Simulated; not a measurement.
# Cu5Zr, r2SCAN: a self-consistent calculation at fixed positions

Program: an electronic-structure code (development build), plane waves with its own PAW datasets. The cell is a known structure type with other elements put in, then strained and with its atoms displaced. It was generated, and needn't be a real material.

## Input

Lengths are in Å, energies in eV and positions fractional. Keys for the starting density, mixing and convergence are left out.

```yaml
crystal:
  lattice:
    - [2.4374, 4.175744, 0.04871]
    - [-2.360157, 4.131148, 0.109851]
    - [-0.050505, 0.07562, 4.042356]
  atoms:
    - { symbol: Cu, position: [0.337977, 0.31774, 0.987235] }
    - { symbol: Cu, position: [0.635453, 0.676615, 0.999141] }
    - { symbol: Cu, position: [0.478966, 0.534284, 0.472329] }
    - { symbol: Cu, position: [0.473997, 0.039321, 0.531323] }
    - { symbol: Cu, position: [0.003544, 0.462947, 0.539176] }
    - { symbol: Zr, position: [0.977382, 0.027386, 0.005301] }
kpoints:
  mp_grid: { grid: [4, 5, 5], shift: [0.0, 0.0, 0.0] }
magnetization:
  spin_polarized: false
scf:
  occupations: { method: methfessel_paxton, width: 0.0234 }
  lower_state_search: "off"
hamiltonian:
  pseudopotentials: { kind: paw }
  xc: r2scan
basis:
  ecutwfc: 500
```

## Result

- Free energy: -37350.8231 eV per cell, -6225.1372 eV per atom (its zero depends on the PAW datasets)
- Energy extrapolated to zero smearing: -37350.8229 eV per cell
- Valence electrons: 107
- k-points at the start of the run: 51
- Spin: not polarised

Electrons near each atom are the smooth valence density's integral over a sphere (radii in Å: Cu 1.40, Zr 1.40). The spheres may overlap, only waves up to 11 Å⁻¹ are summed, and the values aren't ionic charges.

| Atom | Electrons |
|---|---|
| Cu 1 | 19.13 |
| Cu 2 | 19.06 |
| Cu 3 | 19.05 |
| Cu 4 | 19.16 |
| Cu 5 | 19.09 |
| Zr 6 | 9.90 |

Long-wave Fourier components of the smooth valence density, as its integral over the cell times exp(-iG·r), in electrons:

| h k l | d, Å | Re | Im |
|---|---|---|---|
| 1 0 0 | 4.188 | -27.6 | -5.70 |
| 1 1 0 | 4.151 | -23.5 | -5.26 |
| 0 1 0 | 4.118 | -22.3 | -5.92 |
| 0 0 1 | 4.039 | -7.50 | 5.48 |
| 1 1 1 | 2.951 | 5.21 | -8.34 |
| 0 1 1 | 2.945 | 10.0 | 3.58 |
| 1 0 -1 | 2.912 | 1.40 | 1.51 |
| 1 0 1 | 2.902 | 3.71 | 6.27 |
| 1 1 -1 | 2.841 | 6.15 | 10.8 |
| 0 1 -1 | 2.826 | 3.77 | 1.43 |
| 2 1 0 | 2.417 | 16.7 | 3.16 |
| 1 -1 0 | 2.398 | 17.1 | 5.48 |
| 1 2 0 | 2.377 | 16.7 | 15.7 |
| 2 0 0 | 2.094 | 30.7 | 6.13 |

This state isn't known to be the ground state.
